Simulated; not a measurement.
# Cd2P2Yb, PBE: a self-consistent calculation at fixed positions

Program: an electronic-structure code (development build), plane waves with its own PAW datasets. The cell is a known structure type with other elements put in, then strained and with its atoms displaced. It was generated, and needn't be a real material.

## Input

Lengths are in Å, energies in eV and positions fractional. Keys for the starting density, mixing and convergence are left out.

```yaml
crystal:
  lattice:
    - [2.193309, 3.756461, -0.069424]
    - [-2.199764, 3.760187, 0.040055]
    - [-0.18298, -0.028341, 7.330508]
  atoms:
    - { symbol: Cd, position: [0.346714, 0.307526, 0.608986] }
    - { symbol: Cd, position: [0.641607, 0.700512, 0.336673] }
    - { symbol: P, position: [0.376761, 0.33918, 0.265685] }
    - { symbol: P, position: [0.671182, 0.719121, 0.733777] }
    - { symbol: Yb, position: [0.993943, 0.021892, 0.994143] }
kpoints:
  mp_grid: { grid: [5, 5, 3], shift: [0.5, 0.5, 0.0] }
magnetization:
  spin_polarized: false
scf:
  occupations: { method: fermi_dirac }
  lower_state_search: "off"
hamiltonian:
  pseudopotentials: { kind: paw }
  xc: pbe
basis:
  ecutwfc: 420
```

## Result

- Free energy: -31817.2775 eV per cell, -6363.4555 eV per atom (its zero depends on the PAW datasets)
- Energy extrapolated to zero smearing: -31817.2504 eV per cell
- Valence electrons: 74
- k-points at the start of the run: 38
- Spin: not polarised

Electrons near each atom are the smooth valence density's integral over a sphere (radii in Å: Cd 1.40, P 1.39, Yb 1.40). The spheres may overlap, only waves up to 11 Å⁻¹ are summed, and the values aren't ionic charges.

| Atom | Electrons |
|---|---|
| Cd 1 | 18.85 |
| Cd 2 | 18.86 |
| P 3 | 4.63 |
| P 4 | 4.48 |
| Yb 5 | 21.94 |

Long-wave Fourier components of the smooth valence density, as its integral over the cell times exp(-iG·r), in electrons:

| h k l | d, Å | Re | Im |
|---|---|---|---|
| 0 0 1 | 7.324 | -2.66 | -3.25 |
| 0 1 0 | 3.793 | 6.21 | -1.88 |
| 1 0 0 | 3.787 | -3.17 | 0.55 |
| 1 1 0 | 3.758 | -1.33 | -1.06 |
| 0 0 2 | 3.662 | 9.06 | -0.12 |
| 1 0 -1 | 3.430 | 15.6 | 0.25 |
| 0 1 1 | 3.424 | 40.2 | 2.93 |
| 1 1 -1 | 3.354 | 42.1 | -5.72 |
| 1 1 1 | 3.333 | 13.8 | -3.77 |
| 0 1 -1 | 3.316 | 7.38 | -1.02 |
| 1 0 1 | 3.301 | 42.0 | 7.65 |
| 1 0 -2 | 2.696 | 37.4 | -7.25 |
| 0 1 2 | 2.688 | -4.16 | -8.13 |
| 1 1 -2 | 2.633 | -0.62 | 2.70 |

This state isn't known to be the ground state.
